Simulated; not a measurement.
# NH3, a composed functional: a self-consistent calculation at fixed positions

Program: an electronic-structure code (development build), plane waves with its own PAW datasets. The system is an isolated atom, molecule or cluster in a periodic box.

## Input

Lengths are in Å, energies in eV and positions fractional. Keys for the starting density, mixing and convergence are left out.

```yaml
crystal:
  lattice:
    - [10.357034, 0.0, 0.0]
    - [0.0, 10.583719, 0.0]
    - [0.0, 0.0, 10.837952]
  atoms:
    - { symbol: "N", position: [0.524289137, 0.483119319, 0.50008013], spin: 1.0 }
    - { symbol: H, position: [0.493354358, 0.44076514, 0.423143478], spin: 0.0 }
    - { symbol: H, position: [0.475710863, 0.566299846, 0.500627093], spin: 0.0 }
    - { symbol: H, position: [0.482938054, 0.433700154, 0.576856522], spin: 0.0 }
kpoints:
  mp_grid: { grid: [1, 1, 1], shift: [0, 0, 0] }
magnetization:
  spin_polarized: true
scf:
  occupations: { method: fermi_dirac }
hamiltonian:
  pseudopotentials: { kind: paw }
  xc:
    exchange: hjs_pbesol
    correlation: pbesol
    exx: { coeff: 0.262, omega: 0.166 }
basis:
  ecutwfc: 420
total_charge: 1
```

## Result

- Free energy: -419.4866 eV per cell, -104.8716 eV per atom (its zero depends on the PAW datasets)
- Valence electrons: 7
- k-points at the start of the run: 1
- Spin: collinear
- Total spin moment of the cell: about 1.0 μB

Electrons near each atom are the smooth valence density's integral over a sphere (radii in Å: N 1.02, H 0.66). The spheres may overlap, only waves up to 11 Å⁻¹ are summed, and the values aren't ionic charges. The spin moments are the program's own, from other spheres that don't overlap.

| Atom | Electrons | Spin moment, μB |
|---|---|---|
| N 1 | 5.13 | 0.25 |
| H 2 | 0.95 | 0.00 |
| H 3 | 0.93 | 0.00 |
| H 4 | 0.81 | 0.00 |

Long-wave Fourier components of the smooth valence density, as its integral over the cell times exp(-iG·r), in electrons:

| h k l | d, Å | Re | Im |
|---|---|---|---|
| 0 0 1 | 10.838 | -6.66 | 0.00 |
| 0 1 0 | 10.584 | -6.61 | -0.75 |
| 1 0 0 | 10.357 | -6.73 | 0.52 |
| 0 1 1 | 7.572 | 6.30 | 0.68 |
| 0 1 -1 | 7.572 | 6.29 | 0.68 |
| 1 0 1 | 7.488 | 6.42 | -0.50 |
| 1 0 -1 | 7.488 | 6.38 | -0.50 |
| 1 1 0 | 7.402 | 6.43 | 0.22 |
| 1 -1 0 | 7.402 | 6.28 | -1.22 |
| 1 1 1 | 6.113 | -6.15 | -0.18 |
| 1 1 -1 | 6.113 | -6.10 | -0.15 |
| 1 -1 1 | 6.113 | -5.98 | 1.14 |
| 1 -1 -1 | 6.113 | -5.96 | 1.14 |
| 0 0 2 | 5.419 | 5.74 | 0.00 |

This state isn't known to be the ground state.
